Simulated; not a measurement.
# Si2Os2Nd, PBE: a self-consistent calculation at fixed positions

Program: an electronic-structure code (development build), plane waves with its own PAW datasets. The cell is strained, with displaced atoms. It was generated, and needn't be a real material.

## Input

Lengths are in Å, energies in eV and positions fractional. Keys for the starting density, mixing and convergence are left out.

```yaml
crystal:
  lattice:
    - [0.004889, 4.047463, 0.011383]
    - [4.044258, 0.004889, 0.002094]
    - [2.022089, 2.012673, -4.793131]
  atoms:
    - { symbol: Si, position: [0.403317, 0.425388, 0.258739] }
    - { symbol: Si, position: [0.673104, 0.663948, 0.720774] }
    - { symbol: Os, position: [0.705129, 0.270155, 0.482427] }
    - { symbol: Os, position: [0.261193, 0.753509, 0.510384] }
    - { symbol: Nd, position: [0.031683, 0.02726, 0.995615] }
kpoints:
  mp_grid: { grid: [5, 5, 4], shift: [0.5, 0.0, 0.5] }
magnetization:
  spin_polarized: false
scf:
  occupations: { method: fermi_dirac }
  lower_state_search: "off"
hamiltonian:
  pseudopotentials: { kind: paw }
  xc: pbe
basis:
  ecutwfc: 420
```

## Result

- Free energy: -31371.0990 eV per cell, -6274.2198 eV per atom (its zero depends on the PAW datasets)
- Energy extrapolated to zero smearing: -31370.8554 eV per cell
- Valence electrons: 54
- k-points at the start of the run: 50
- Spin: not polarised

Electrons near each atom are the smooth valence density's integral over a sphere (radii in Å: Si 1.40, Os 1.40, Nd 1.40). The spheres may overlap, only waves up to 11 Å⁻¹ are summed, and the values aren't ionic charges.

| Atom | Electrons |
|---|---|
| Si 1 | 4.94 |
| Si 2 | 4.52 |
| Os 3 | 15.59 |
| Os 4 | 15.51 |
| Nd 5 | 11.66 |

Long-wave Fourier components of the smooth valence density, as its integral over the cell times exp(-iG·r), in electrons:

| h k l | d, Å | Re | Im |
|---|---|---|---|
| 0 0 1 | 4.800 | -15.9 | -0.34 |
| 1 0 0 | 3.737 | 1.99 | -1.50 |
| 0 1 0 | 3.728 | 4.49 | -0.61 |
| 0 1 1 | 3.726 | 5.39 | -0.68 |
| 1 0 1 | 3.722 | 11.6 | -0.25 |
| 1 1 1 | 2.864 | -9.53 | -3.99 |
| 1 -1 0 | 2.857 | -8.62 | -3.18 |
| 1 0 -1 | 2.517 | 7.17 | -1.36 |
| 0 1 -1 | 2.511 | 7.86 | -1.50 |
| 0 1 2 | 2.508 | 7.83 | -0.82 |
| 1 0 2 | 2.503 | 0.87 | -1.65 |
| 1 1 0 | 2.465 | 18.7 | -1.19 |
| 1 -1 -1 | 2.459 | 18.5 | 2.00 |
| 1 1 2 | 2.454 | 17.9 | -0.22 |

This state isn't known to be the ground state.
